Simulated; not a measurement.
# Rh10Sr4B8, a composed functional: a self-consistent calculation at fixed positions

Program: an electronic-structure code (development build), plane waves with its own PAW datasets. The cell is disordered. It was generated, and needn't be a real material.

## Input

Lengths are in Å, energies in eV and positions fractional. Keys for the starting density, mixing and convergence are left out.

```yaml
crystal:
  lattice:
    - [8.45217, -1.728598, 0.139876]
    - [-0.39985, 6.729362, 0.291834]
    - [0.058645, -0.057773, 6.571006]
  atoms:
    - { symbol: Rh, position: [0.080398, 0.340114, 0.849685] }
    - { symbol: Rh, position: [0.273345, 0.178137, 0.077124] }
    - { symbol: Rh, position: [0.015108, 0.651944, 0.444612] }
    - { symbol: Rh, position: [0.739269, 0.961707, 0.553504] }
    - { symbol: Rh, position: [0.57197, 0.592389, 0.67679] }
    - { symbol: Rh, position: [0.358365, 0.567537, 0.967265] }
    - { symbol: Rh, position: [0.526024, 0.647145, 0.293185] }
    - { symbol: Rh, position: [0.27606, 0.540814, 0.553395] }
    - { symbol: Rh, position: [0.300196, 0.846725, 0.284903] }
    - { symbol: Rh, position: [0.795096, 0.416802, 0.017302] }
    - { symbol: Sr, position: [0.112338, 0.103923, 0.486026] }
    - { symbol: Sr, position: [0.510734, 0.216786, 0.447743] }
    - { symbol: Sr, position: [0.105685, 0.779505, 0.919521] }
    - { symbol: Sr, position: [0.544322, 0.030423, 0.910786] }
    - { symbol: B, position: [0.918606, 0.006976, 0.807546] }
    - { symbol: B, position: [0.787623, 0.198906, 0.290786] }
    - { symbol: B, position: [0.855745, 0.895857, 0.255112] }
    - { symbol: B, position: [0.040875, 0.451562, 0.177532] }
    - { symbol: B, position: [0.820654, 0.688746, 0.790847] }
    - { symbol: B, position: [0.828049, 0.256615, 0.724363] }
    - { symbol: B, position: [0.655969, 0.711267, 0.985027] }
    - { symbol: B, position: [0.979529, 0.158259, 0.142829] }
kpoints:
  mp_grid: { grid: [2, 3, 3], shift: [0.0, 0.0, 0.0] }
magnetization:
  spin_polarized: false
scf:
  occupations: { method: fermi_dirac, width: 0.0546 }
  lower_state_search: "off"
hamiltonian:
  pseudopotentials: { kind: paw }
  xc:
    exchange: { pbe: { weight: 1.0, kappa: 0.909, mu: 0.1851 } }
    correlation: pbe
basis:
  ecutwfc: 420
```

## Result

- Free energy: -79113.0344 eV per cell, -3596.0470 eV per atom (its zero depends on the PAW datasets)
- Energy extrapolated to zero smearing: -79112.9442 eV per cell
- Valence electrons: 234
- k-points at the start of the run: 10
- Spin: not polarised

Electrons near each atom are the smooth valence density's integral over a sphere (radii in Å: Rh 1.40, Sr 1.40, B 1.15). The spheres may overlap, only waves up to 11 Å⁻¹ are summed, and the values aren't ionic charges.

| Atom | Electrons |
|---|---|
| Rh 1 | 16.40 |
| Rh 2 | 16.19 |
| Rh 3 | 16.01 |
| Rh 4 | 16.37 |
| Rh 5 | 16.34 |
| Rh 6 | 16.21 |
| Rh 7 | 16.18 |
| Rh 8 | 16.20 |
| Rh 9 | 16.23 |
| Rh 10 | 16.21 |
| Sr 11 | 8.29 |
| Sr 12 | 8.21 |
| Sr 13 | 8.31 |
| Sr 14 | 8.19 |
| B 15 | 2.55 |
| B 16 | 2.52 |
| B 17 | 2.35 |
| B 18 | 2.51 |
| B 19 | 2.63 |
| B 20 | 2.48 |
| B 21 | 2.57 |
| B 22 | 2.74 |

Long-wave Fourier components of the smooth valence density, as its integral over the cell times exp(-iG·r), in electrons:

| h k l | d, Å | Re | Im |
|---|---|---|---|
| 1 0 0 | 8.332 | -9.46 | -22.9 |
| 0 0 1 | 6.563 | -0.97 | -1.20 |
| 0 1 0 | 6.515 | -30.5 | 17.2 |
| 1 -1 0 | 5.929 | 4.63 | 29.3 |
| 1 0 1 | 5.250 | -12.3 | -1.02 |
| 1 0 -1 | 5.066 | 18.1 | -17.8 |
| 0 1 1 | 4.725 | 0.12 | -42.6 |
| 1 1 0 | 4.589 | 7.95 | -8.58 |
| 0 1 -1 | 4.529 | -20.8 | -13.0 |
| 1 -1 -1 | 4.427 | 17.9 | -21.5 |
| 1 -1 1 | 4.373 | -28.3 | 1.43 |
| 2 0 0 | 4.166 | -8.52 | -5.74 |
| 2 -1 0 | 4.012 | -16.4 | -16.2 |
| 1 1 1 | 3.853 | -23.0 | -38.6 |

This state isn't known to be the ground state.
